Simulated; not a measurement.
# ReAg2Cl6, PBE: a self-consistent calculation at fixed positions

Program: an electronic-structure code (development build), plane waves with its own PAW datasets. The cell is a slab in vacuum. It was generated, and needn't be a real material.

## Input

Lengths are in Å, energies in eV and positions fractional. Keys for the starting density, mixing and convergence are left out.

```yaml
crystal:
  lattice:
    - [6.589153, 0.0, 0.0]
    - [-0.10665, 6.770809, 0.0]
    - [0.0, 0.0, 15.596016]
  atoms:
    - { symbol: Re, position: [0.138894, 0.844145, 0.212342] }
    - { symbol: Ag, position: [0.144303, 0.369678, 0.053502] }
    - { symbol: Ag, position: [0.648336, 0.81567, 0.072734] }
    - { symbol: Cl, position: [0.858363, 0.650552, 0.252164] }
    - { symbol: Cl, position: [0.754974, 0.342215, 0.054861] }
    - { symbol: Cl, position: [0.325741, 0.544467, 0.184667] }
    - { symbol: Cl, position: [0.433649, 0.030109, 0.18013] }
    - { symbol: Cl, position: [0.037928, 0.861781, 0.065302] }
    - { symbol: Cl, position: [0.965549, 0.132544, 0.242584] }
kpoints:
  mp_grid: { grid: [3, 3, 1], shift: [0.5, 0.0, 0.0] }
magnetization:
  spin_polarized: false
scf:
  occupations: { method: fermi_dirac }
  lower_state_search: "off"
hamiltonian:
  pseudopotentials: { kind: paw }
  xc: pbe
basis:
  ecutwfc: 420
```

## Result

- Free energy: -32527.9170 eV per cell, -3614.2130 eV per atom (its zero depends on the PAW datasets)
- Energy extrapolated to zero smearing: -32527.7490 eV per cell
- Valence electrons: 95
- k-points at the start of the run: 5
- Spin: not polarised

Electrons near each atom are the smooth valence density's integral over a sphere (radii in Å: Re 1.40, Ag 1.40, Cl 1.28). The spheres may overlap, only waves up to 11 Å⁻¹ are summed, and the values aren't ionic charges.

| Atom | Electrons |
|---|---|
| Re 1 | 13.47 |
| Ag 2 | 17.78 |
| Ag 3 | 17.77 |
| Cl 4 | 6.19 |
| Cl 5 | 6.11 |
| Cl 6 | 6.19 |
| Cl 7 | 6.22 |
| Cl 8 | 6.19 |
| Cl 9 | 6.18 |

Long-wave Fourier components of the smooth valence density, as its integral over the cell times exp(-iG·r), in electrons:

| h k l | d, Å | Re | Im |
|---|---|---|---|
| 0 0 1 | 15.596 | 56.3 | -59.7 |
| 0 0 2 | 7.798 | 0.90 | -49.8 |
| 0 1 0 | 6.771 | 3.45 | 14.2 |
| 1 0 0 | 6.588 | 16.2 | -6.44 |
| 0 1 1 | 6.211 | 11.5 | -2.99 |
| 0 1 -1 | 6.211 | -16.3 | 10.9 |
| 1 0 1 | 6.069 | -2.29 | -12.6 |
| 1 0 -1 | 6.069 | 12.3 | 10.0 |
| 0 0 3 | 5.199 | -2.37 | -16.6 |
| 0 1 2 | 5.113 | -1.97 | -13.1 |
| 0 1 -2 | 5.113 | -19.7 | -7.83 |
| 1 0 2 | 5.033 | -9.36 | 7.92 |
| 1 0 -2 | 5.033 | -0.33 | 9.44 |
| 1 -1 0 | 4.760 | 5.59 | 12.6 |

This state isn't known to be the ground state.
